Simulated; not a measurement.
# Ni2Se2Tl, a composed functional: a self-consistent calculation at fixed positions

Program: an electronic-structure code (development build), plane waves with its own PAW datasets. The cell matches entry 1538748 of the Crystallography Open Database, at 1.003 times its volume per atom.

## Input

Lengths are in Å, energies in eV and positions fractional. Keys for the starting density, mixing and convergence are left out.

```yaml
crystal:
  lattice:
    - [0.0, 3.87043, 0.0]
    - [3.87043, 0.0, 0.0]
    - [1.935215, 1.935215, -6.712684]
  atoms:
    - { symbol: Ni, position: [0.75, 0.25, 0.5], spin: 2.0 }
    - { symbol: Ni, position: [0.25, 0.75, 0.5], spin: 2.0 }
    - { symbol: Se, position: [0.36, 0.36, 0.28], spin: 0.0 }
    - { symbol: Se, position: [0.64, 0.64, 0.72], spin: 0.0 }
    - { symbol: Tl, position: [0.0, 0.0, 0.0], spin: 0.0 }
kpoints:
  mp_grid: { grid: [5, 5, 3], shift: [0, 0, 0] }
magnetization:
  spin_polarized: true
scf:
  occupations: { method: fermi_dirac, width: 0.0849 }
hamiltonian:
  pseudopotentials: { kind: paw }
  xc: { preset: r2scan0, exx: 0.116 }
basis:
  ecutwfc: 500
```

## Result

- Free energy: -34102.3848 eV per cell, -6820.4770 eV per atom (its zero depends on the PAW datasets)
- Energy extrapolated to zero smearing: -34102.3795 eV per cell
- Valence electrons: 81
- k-points at the start of the run: 24
- Spin: collinear
- Total spin moment of the cell: about 3.0 μB

Electrons near each atom are the smooth valence density's integral over a sphere (radii in Å: Ni 1.38, Se 1.40, Tl 1.40). The spheres may overlap, only waves up to 11 Å⁻¹ are summed, and the values aren't ionic charges. The spin moments are the program's own, from other spheres that don't overlap.

| Atom | Electrons | Spin moment, μB |
|---|---|---|
| Ni 1 | 17.54 | 1.32 |
| Ni 2 | 17.59 | 1.17 |
| Se 3 | 15.22 | 0.17 |
| Se 4 | 15.22 | 0.17 |
| Tl 5 | 11.20 | 0.03 |

Long-wave Fourier components of the smooth valence density, as the integral over the cell of the density times exp(-iG·r), in electrons:

| h k l | d, Å | Re | Im |
|---|---|---|---|
| 0 0 1 | 6.713 | -28.0 | 0.00 |
| 0 1 0 | 3.719 | -7.33 | 0.04 |
| 0 1 1 | 3.719 | -7.31 | -0.04 |
| 1 0 0 | 3.719 | -7.32 | -0.05 |
| 1 0 1 | 3.719 | -7.30 | 0.05 |
| 0 0 2 | 3.356 | 14.5 | -0.01 |
| 0 1 2 | 2.927 | 25.5 | 0.05 |
| 0 1 -1 | 2.927 | 25.5 | -0.01 |
| 1 0 2 | 2.927 | 25.5 | -0.06 |
| 1 0 -1 | 2.927 | 25.5 | 0.03 |
| 1 1 1 | 2.737 | 0.82 | 0.02 |
| 1 -1 0 | 2.737 | 0.88 | -0.04 |
| 1 1 0 | 2.534 | 26.9 | -0.02 |
| 1 1 2 | 2.534 | 26.9 | -0.02 |

This state isn't known to be the ground state.
